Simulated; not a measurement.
# CaCu2S4K2, a composed functional: a self-consistent calculation at fixed positions

Program: an electronic-structure code (development build), plane waves with its own PAW datasets. The cell is disordered. It was generated, and needn't be a real material.

## Input

Lengths are in Å, energies in eV and positions fractional. Keys for the starting density, mixing and convergence are left out.

```yaml
crystal:
  lattice:
    - [5.692363, 0.030832, -0.550192]
    - [-0.702012, 5.472331, 0.678983]
    - [0.586785, -0.536391, 7.23381]
  atoms:
    - { symbol: Ca, position: [0.934658, 0.865298, 0.415786] }
    - { symbol: Cu, position: [0.159281, 0.693294, 0.065239] }
    - { symbol: Cu, position: [0.499791, 0.039931, 0.699112] }
    - { symbol: S, position: [0.055642, 0.978906, 0.792281] }
    - { symbol: S, position: [0.221233, 0.154233, 0.12689] }
    - { symbol: K, position: [0.639228, 0.549798, 0.901212] }
    - { symbol: K, position: [0.386634, 0.493047, 0.437035] }
    - { symbol: S, position: [0.875902, 0.334034, 0.581651] }
    - { symbol: S, position: [0.63894, 0.119695, 0.174249] }
kpoints:
  mp_grid: { grid: [3, 3, 3], shift: [0.0, 0.0, 0.0] }
magnetization:
  spin_polarized: false
scf:
  occupations: { method: fermi_dirac, width: 0.0177 }
  lower_state_search: "off"
hamiltonian:
  pseudopotentials: { kind: paw }
  xc: { exchange: r2scan, correlation: pbesol }
basis:
  ecutwfc: 500
```

## Result

- Free energy: -21824.5783 eV per cell, -2424.9531 eV per atom (its zero depends on the PAW datasets)
- Energy extrapolated to zero smearing: -21824.5782 eV per cell
- Valence electrons: 90
- k-points at the start of the run: 14
- Spin: not polarised

Electrons near each atom are the smooth valence density's integral over a sphere (radii in Å: Ca 1.40, Cu 1.40, S 1.32, K 1.40). The spheres may overlap, only waves up to 11 Å⁻¹ are summed, and the values aren't ionic charges.

| Atom | Electrons |
|---|---|
| Ca 1 | 8.35 |
| Cu 2 | 18.11 |
| Cu 3 | 18.04 |
| S 4 | 5.16 |
| S 5 | 5.14 |
| K 6 | 7.88 |
| K 7 | 7.88 |
| S 8 | 5.25 |
| S 9 | 5.14 |

Long-wave Fourier components of the smooth valence density, as its integral over the cell times exp(-iG·r), in electrons:

| h k l | d, Å | Re | Im |
|---|---|---|---|
| 0 0 1 | 7.271 | 5.39 | 6.41 |
| 1 0 0 | 5.668 | -4.90 | -9.80 |
| 0 1 0 | 5.506 | 10.4 | 8.88 |
| 1 0 -1 | 4.494 | 15.4 | 4.27 |
| 0 1 1 | 4.470 | 0.17 | 25.3 |
| 1 0 1 | 4.447 | -2.31 | -27.6 |
| 0 1 -1 | 4.314 | -15.2 | 0.05 |
| 1 -1 0 | 4.238 | -16.0 | -12.0 |
| 1 -1 -1 | 3.721 | -15.1 | 0.64 |
| 1 1 0 | 3.713 | 4.75 | 18.1 |
| 0 0 2 | 3.636 | 3.98 | -13.0 |
| 1 -1 1 | 3.605 | -5.25 | -15.3 |
| 1 1 1 | 3.331 | 20.0 | -14.5 |
| 1 1 -1 | 3.283 | -3.75 | 14.2 |

This state isn't known to be the ground state.
